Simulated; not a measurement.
# Nb2Cu4Se8K2, PBE: a self-consistent calculation at fixed positions

Program: an electronic-structure code (development build), plane waves with its own PAW datasets. The cell is a slab in vacuum. It was generated, and needn't be a real material.

## Input

Lengths are in Å, energies in eV and positions fractional. Keys for the starting density, mixing and convergence are left out.

```yaml
crystal:
  lattice:
    - [7.578894, 0.0, 0.0]
    - [0.003033, 5.604679, 0.0]
    - [0.0, 0.0, 24.42744133]
  atoms:
    - { symbol: Nb, position: [0.742835, 0.437616, 0.35169274] }
    - { symbol: Nb, position: [0.252565, 0.944408, 0.56434016] }
    - { symbol: Cu, position: [0.999481, 0.921306, 0.65183662] }
    - { symbol: Cu, position: [0.499854, 0.911891, 0.64855971] }
    - { symbol: Se, position: [0.74163, 0.195557, 0.65203069] }
    - { symbol: Se, position: [0.247633, 0.196427, 0.6463296] }
    - { symbol: K, position: [0.741654, 0.18802, 0.51132735] }
    - { symbol: K, position: [0.251634, 0.693449, 0.40485933] }
    - { symbol: Se, position: [0.746613, 0.697701, 0.4299127] }
    - { symbol: Se, position: [0.256562, 0.195572, 0.48396985] }
    - { symbol: Cu, position: [0.745217, 0.941042, 0.34796931] }
    - { symbol: Cu, position: [0.24898, 0.439908, 0.56718042] }
    - { symbol: Se, position: [0.011496, 0.201599, 0.35294595] }
    - { symbol: Se, position: [0.988284, 0.702321, 0.56514356] }
    - { symbol: Se, position: [0.494519, 0.192107, 0.35442858] }
    - { symbol: Se, position: [0.506372, 0.6948, 0.56582032] }
kpoints:
  mp_grid: { grid: [3, 3, 1], shift: [0.5, 0.5, 0.0] }
magnetization:
  spin_polarized: false
scf:
  occupations: { method: gaussian, width: 0.019 }
  lower_state_search: "off"
hamiltonian:
  pseudopotentials: { kind: paw }
  xc: pbe
efield:
  axis: 3
  dipole_correction: true
  amplitude: -0.243
basis:
  ecutwfc: 420
```

## Result

- Free energy: -82439.8101 eV per cell, -5152.4881 eV per atom (its zero depends on the PAW datasets)
- Energy extrapolated to zero smearing: -82439.8036 eV per cell
- Valence electrons: 248
- k-points at the start of the run: 5
- Spin: not polarised

Electrons near each atom are the smooth valence density's integral over a sphere (radii in Å: Nb 1.40, Cu 1.40, Se 1.40, K 1.40). The spheres may overlap, only waves up to 11 Å⁻¹ are summed, and the values aren't ionic charges.

| Atom | Electrons |
|---|---|
| Nb 1 | 11.42 |
| Nb 2 | 11.60 |
| Cu 3 | 18.37 |
| Cu 4 | 18.46 |
| Se 5 | 14.87 |
| Se 6 | 15.15 |
| K 7 | 7.80 |
| K 8 | 7.80 |
| Se 9 | 15.10 |
| Se 10 | 15.11 |
| Cu 11 | 18.56 |
| Cu 12 | 18.74 |
| Se 13 | 15.04 |
| Se 14 | 15.12 |
| Se 15 | 15.15 |
| Se 16 | 15.19 |

Long-wave Fourier components of the smooth valence density, as its integral over the cell times exp(-iG·r), in electrons:

| h k l | d, Å | Re | Im |
|---|---|---|---|
| 0 0 1 | 24.427 | -183 | 18.1 |
| 0 0 2 | 12.214 | 39.9 | -29.6 |
| 0 0 3 | 8.143 | 75.8 | 32.1 |
| 1 0 0 | 7.579 | -3.16 | 0.25 |
| 1 0 1 | 7.239 | 35.8 | 10.1 |
| 1 0 -1 | 7.239 | -30.2 | 8.84 |
| 1 0 2 | 6.440 | -47.7 | -28.8 |
| 1 0 -2 | 6.440 | 44.5 | -27.7 |
| 0 0 4 | 6.107 | -92.0 | -28.7 |
| 0 1 0 | 5.605 | 40.6 | -9.89 |
| 1 0 3 | 5.548 | 34.9 | 35.4 |
| 1 0 -3 | 5.548 | -35.2 | 35.6 |
| 0 1 1 | 5.463 | -32.3 | 16.5 |
| 0 1 -1 | 5.463 | -7.16 | -14.8 |

This state isn't known to be the ground state.
